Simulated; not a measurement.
# Pt2Sn2, r2SCAN: a self-consistent calculation at fixed positions

Program: an electronic-structure code (development build), plane waves with its own PAW datasets. The cell is a known structure type with other elements put in, at an estimated volume, with no exact symmetry. It was generated, and needn't be a real material.

## Input

Lengths are in Å, energies in eV and positions fractional. Keys for the starting density, mixing and convergence are left out.

```yaml
crystal:
  lattice:
    - [4.22898008, -0.03105987, 0.10696655]
    - [-2.14138796, 3.59115167, 0.06105518]
    - [0.14189063, 0.17543908, 5.3470692]
  atoms:
    - { symbol: Pt, position: [0.135095, 0.08691, 0.014423] }
    - { symbol: Pt, position: [0.959428, 0.006524, 0.536965] }
    - { symbol: Sn, position: [0.469829, 0.684676, 0.270609] }
    - { symbol: Sn, position: [0.665062, 0.295562, 0.789915] }
kpoints:
  mp_grid: { grid: [5, 5, 4], shift: [0.0, 0.5, 0.5] }
magnetization:
  spin_polarized: false
scf:
  occupations: { method: methfessel_paxton, width: 0.1905 }
  lower_state_search: "off"
hamiltonian:
  pseudopotentials: { kind: paw }
  xc: r2scan
basis:
  ecutwfc: 500
```

## Result

- Free energy: -37150.8087 eV per cell, -9287.7022 eV per atom (its zero depends on the PAW datasets)
- Energy extrapolated to zero smearing: -37150.8083 eV per cell
- Valence electrons: 64
- k-points at the start of the run: 50
- Spin: not polarised

Electrons near each atom are the smooth valence density's integral over a sphere (radii in Å: Pt 1.40, Sn 1.40). The spheres may overlap, only waves up to 11 Å⁻¹ are summed, and the values aren't ionic charges.

| Atom | Electrons |
|---|---|
| Pt 1 | 17.45 |
| Pt 2 | 17.30 |
| Sn 3 | 12.47 |
| Sn 4 | 12.71 |

Long-wave Fourier components of the smooth valence density, as its integral over the cell times exp(-iG·r), in electrons:

| h k l | d, Å | Re | Im |
|---|---|---|---|
| 0 0 1 | 5.333 | 1.70 | 1.88 |
| 1 -1 0 | 3.664 | 20.0 | 2.27 |
| 1 0 0 | 3.608 | 6.57 | 0.00 |
| 0 1 0 | 3.570 | 16.9 | -7.43 |
| 1 0 1 | 3.103 | -13.2 | -3.48 |
| 0 1 1 | 3.060 | 13.2 | -5.60 |
| 1 -1 1 | 3.037 | 11.3 | -14.7 |
| 1 -1 -1 | 3.003 | -13.9 | -3.26 |
| 1 0 -1 | 2.886 | 6.30 | -14.2 |
| 0 1 -1 | 2.881 | -15.4 | -10.4 |
| 0 0 2 | 2.667 | 4.69 | -0.66 |
| 1 0 2 | 2.229 | 17.5 | -14.6 |
| 0 1 2 | 2.207 | 17.3 | -10.3 |
| 1 -1 2 | 2.168 | 16.5 | -7.88 |

This state isn't known to be the ground state.
